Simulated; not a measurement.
# KF3V, a composed functional: a self-consistent calculation at fixed positions

Program: an electronic-structure code (development build), plane waves with its own PAW datasets. The cell is a known structure type with other elements put in, at an estimated volume. It was generated, and needn't be a real material.

## Input

Lengths are in Å, energies in eV and positions fractional. Keys for the starting density, mixing and convergence are left out.

```yaml
crystal:
  lattice:
    - [4.14387067, 0.0, 0.0]
    - [0.0, 4.14387067, 0.0]
    - [0.0, 0.0, 4.14387067]
  atoms:
    - { symbol: K, position: [0.0, 0.0, 0.0], spin: 0.0 }
    - { symbol: F, position: [0.0, 0.5, 0.5], spin: 0.0 }
    - { symbol: F, position: [0.5, 0.0, 0.5], spin: 0.0 }
    - { symbol: F, position: [0.5, 0.5, 0.0], spin: 0.0 }
    - { symbol: V, position: [0.5, 0.5, 0.5], spin: 2.0 }
kpoints:
  mp_grid: { grid: [4, 4, 4], shift: [0, 0, 0] }
magnetization:
  spin_polarized: true
scf:
  occupations: { method: fermi_dirac }
hamiltonian:
  pseudopotentials: { kind: paw }
  xc: { exchange: pbe, correlation: pbe, exx: { coeff: 0.319 } }
basis:
  ecutwfc: 420
```

## Result

- Free energy: -6882.3261 eV per cell, -1376.4652 eV per atom (its zero depends on the PAW datasets)
- Energy extrapolated to zero smearing: -6882.3261 eV per cell
- Valence electrons: 43
- k-points at the start of the run: 10
- Spin: collinear
- Total spin moment of the cell: about 3.0 μB

Electrons near each atom are the smooth valence density's integral over a sphere (radii in Å: K 1.40, F 0.96, V 1.40). The spheres may overlap, only waves up to 11 Å⁻¹ are summed, and the values aren't ionic charges. The spin moments are the program's own, from other spheres that don't overlap.

| Atom | Electrons | Spin moment, μB |
|---|---|---|
| K 1 | 7.82 | 0.00 |
| F 2 | 6.79 | 0.03 |
| F 3 | 6.79 | 0.03 |
| F 4 | 6.79 | 0.03 |
| V 5 | 12.29 | 2.28 |

Long-wave Fourier components of the smooth valence density, as its integral over the cell times exp(-iG·r), in electrons:

| h k l | d, Å | Re | Im |
|---|---|---|---|
| 0 0 1 | 4.144 | -9.88 | 0.00 |
| 0 1 0 | 4.144 | -9.88 | 0.00 |
| 1 0 0 | 4.144 | -9.88 | 0.00 |
| 0 1 1 | 2.930 | 7.71 | 0.00 |
| 0 1 -1 | 2.930 | 7.71 | 0.00 |
| 1 0 1 | 2.930 | 7.71 | 0.00 |
| 1 0 -1 | 2.930 | 7.71 | 0.00 |
| 1 1 0 | 2.930 | 7.71 | 0.00 |
| 1 -1 0 | 2.930 | 7.71 | 0.00 |
| 1 1 1 | 2.393 | 11.2 | 0.00 |
| 1 1 -1 | 2.393 | 11.2 | 0.00 |
| 1 -1 1 | 2.393 | 11.2 | 0.00 |
| 1 -1 -1 | 2.393 | 11.2 | 0.00 |
| 0 0 2 | 2.072 | 21.8 | 0.00 |

This state isn't known to be the ground state.
